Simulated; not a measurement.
# Mg4Dy4, PBE: a self-consistent calculation at fixed positions

Program: an electronic-structure code (development build), plane waves with its own PAW datasets. The cell is strained, with displaced atoms. It was generated, and needn't be a real material.

## Input

Lengths are in Å, energies in eV and positions fractional. Keys for the starting density, mixing and convergence are left out.

```yaml
crystal:
  lattice:
    - [7.792946, 0.036413, 0.052481]
    - [0.036413, 7.747071, -0.037162]
    - [0.026241, -0.018581, 3.864947]
  atoms:
    - { symbol: Mg, position: [0.252499, 0.254687, 0.493021] }
    - { symbol: Mg, position: [0.239609, 0.763234, 0.516366] }
    - { symbol: Mg, position: [0.746326, 0.258072, 0.475397] }
    - { symbol: Mg, position: [0.752713, 0.759686, 0.493901] }
    - { symbol: Dy, position: [0.999284, 0.991686, 0.986229] }
    - { symbol: Dy, position: [0.99928, 0.487896, 0.008297] }
    - { symbol: Dy, position: [0.505257, 0.01289, 0.000759] }
    - { symbol: Dy, position: [0.499201, 0.493949, 0.998979] }
kpoints:
  mp_grid: { grid: [3, 3, 5], shift: [0.5, 0.5, 0.5] }
magnetization:
  spin_polarized: false
scf:
  occupations: { method: fermi_dirac }
  lower_state_search: "off"
hamiltonian:
  pseudopotentials: { kind: paw }
  xc: pbe
basis:
  ecutwfc: 420
```

## Result

- Free energy: -50103.4351 eV per cell, -6262.9294 eV per atom (its zero depends on the PAW datasets)
- Energy extrapolated to zero smearing: -50101.8354 eV per cell
- Valence electrons: 120
- k-points at the start of the run: 23
- Spin: not polarised

Electrons near each atom are the smooth valence density's integral over a sphere (radii in Å: Mg 1.40, Dy 1.40). The spheres may overlap, only waves up to 11 Å⁻¹ are summed, and the values aren't ionic charges.

| Atom | Electrons |
|---|---|
| Mg 1 | 8.93 |
| Mg 2 | 8.90 |
| Mg 3 | 8.94 |
| Mg 4 | 8.90 |
| Dy 5 | 17.86 |
| Dy 6 | 17.85 |
| Dy 7 | 17.85 |
| Dy 8 | 17.84 |

Long-wave Fourier components of the smooth valence density, as the integral over the cell of the density times exp(-iG·r), in electrons:

| h k l | d, Å | Re | Im |
|---|---|---|---|
| 1 0 0 | 7.792 | 0.42 | 0.70 |
| 0 1 0 | 7.747 | 0.58 | -2.67 |
| 1 1 0 | 5.520 | 0.16 | 2.96 |
| 1 -1 0 | 5.468 | 0.15 | -2.43 |
| 2 0 0 | 3.896 | 27.5 | -1.45 |
| 0 2 0 | 3.873 | 27.1 | 6.08 |
| 0 0 1 | 3.865 | 27.4 | -0.53 |
| 2 1 0 | 3.494 | 0.03 | -3.01 |
| 1 2 0 | 3.482 | -0.25 | 5.29 |
| 1 0 1 | 3.481 | 1.51 | 1.08 |
| 0 1 -1 | 3.472 | 1.57 | -3.88 |
| 2 -1 0 | 3.467 | -1.07 | 0.78 |
| 1 -2 0 | 3.455 | -0.40 | -4.33 |
| 0 1 1 | 3.445 | -2.63 | -0.12 |

This state isn't known to be the ground state. Spin polarisation was switched off, and a magnetic state may lie much lower.
